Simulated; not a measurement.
# Br6Ir2, PBEsol: a self-consistent calculation at fixed positions

Program: an electronic-structure code (development build), plane waves with its own PAW datasets. The cell is a slab in vacuum. It was generated, and needn't be a real material.

## Input

Lengths are in Å, energies in eV and positions fractional. Keys for the starting density, mixing and convergence are left out.

```yaml
crystal:
  lattice:
    - [6.04113, 0.0, 0.0]
    - [-1.429329, -10.600575, 0.0]
    - [0.0, 0.0, 21.3791848]
  atoms:
    - { symbol: Br, position: [0.200753, 0.859989, 0.46375704] }
    - { symbol: Br, position: [0.001617, 0.561539, 0.54694203] }
    - { symbol: Br, position: [0.505746, 0.412497, 0.49484783] }
    - { symbol: Br, position: [0.277363, 0.131133, 0.55584407] }
    - { symbol: Ir, position: [0.593985, 0.207903, 0.50714022] }
    - { symbol: Ir, position: [0.099683, 0.088338, 0.45972844] }
    - { symbol: Br, position: [0.957782, 0.27773, 0.44415593] }
    - { symbol: Br, position: [0.756111, 0.01367, 0.51047343] }
kpoints:
  mp_grid: { grid: [3, 2, 1], shift: [0.5, 0.0, 0.0] }
magnetization:
  spin_polarized: false
scf:
  occupations: { method: fermi_dirac }
hamiltonian:
  pseudopotentials: { kind: paw }
  xc: pbesol
basis:
  ecutwfc: 420
```

## Result

- Free energy: -40013.3084 eV per cell, -5001.6635 eV per atom (its zero depends on the PAW datasets)
- Energy extrapolated to zero smearing: -40013.1458 eV per cell
- Valence electrons: 76
- k-points at the start of the run: 4
- Spin: not polarised

Electrons near each atom are the smooth valence density's integral over a sphere (radii in Å: Br 1.40, Ir 1.40). The spheres may overlap, only waves up to 11 Å⁻¹ are summed, and the values aren't ionic charges.

| Atom | Electrons |
|---|---|
| Br 1 | 5.96 |
| Br 2 | 5.82 |
| Br 3 | 6.06 |
| Br 4 | 6.41 |
| Ir 5 | 16.08 |
| Ir 6 | 15.99 |
| Br 7 | 6.18 |
| Br 8 | 6.20 |

Long-wave Fourier components of the smooth valence density, as the integral over the cell of the density times exp(-iG·r), in electrons:

| h k l | d, Å | Re | Im |
|---|---|---|---|
| 0 0 1 | 21.379 | -72.9 | -2.74 |
| 0 0 2 | 10.690 | 64.4 | 5.16 |
| 0 1 0 | 10.601 | 20.0 | -31.5 |
| 0 1 1 | 9.497 | -21.0 | 26.9 |
| 0 1 -1 | 9.497 | -17.7 | 33.9 |
| 0 1 2 | 7.527 | 20.2 | -20.8 |
| 0 1 -2 | 7.527 | 14.4 | -33.9 |
| 0 0 3 | 7.126 | -52.3 | -6.97 |
| 1 0 0 | 5.987 | 6.10 | -4.06 |
| 0 1 3 | 5.914 | -18.0 | 14.1 |
| 0 1 -3 | 5.914 | -10.7 | 31.7 |
| 1 0 1 | 5.765 | -6.78 | -0.68 |
| 1 0 -1 | 5.765 | -3.40 | 7.46 |
| 1 -1 0 | 5.540 | 0.45 | -14.1 |

This state isn't known to be the ground state.
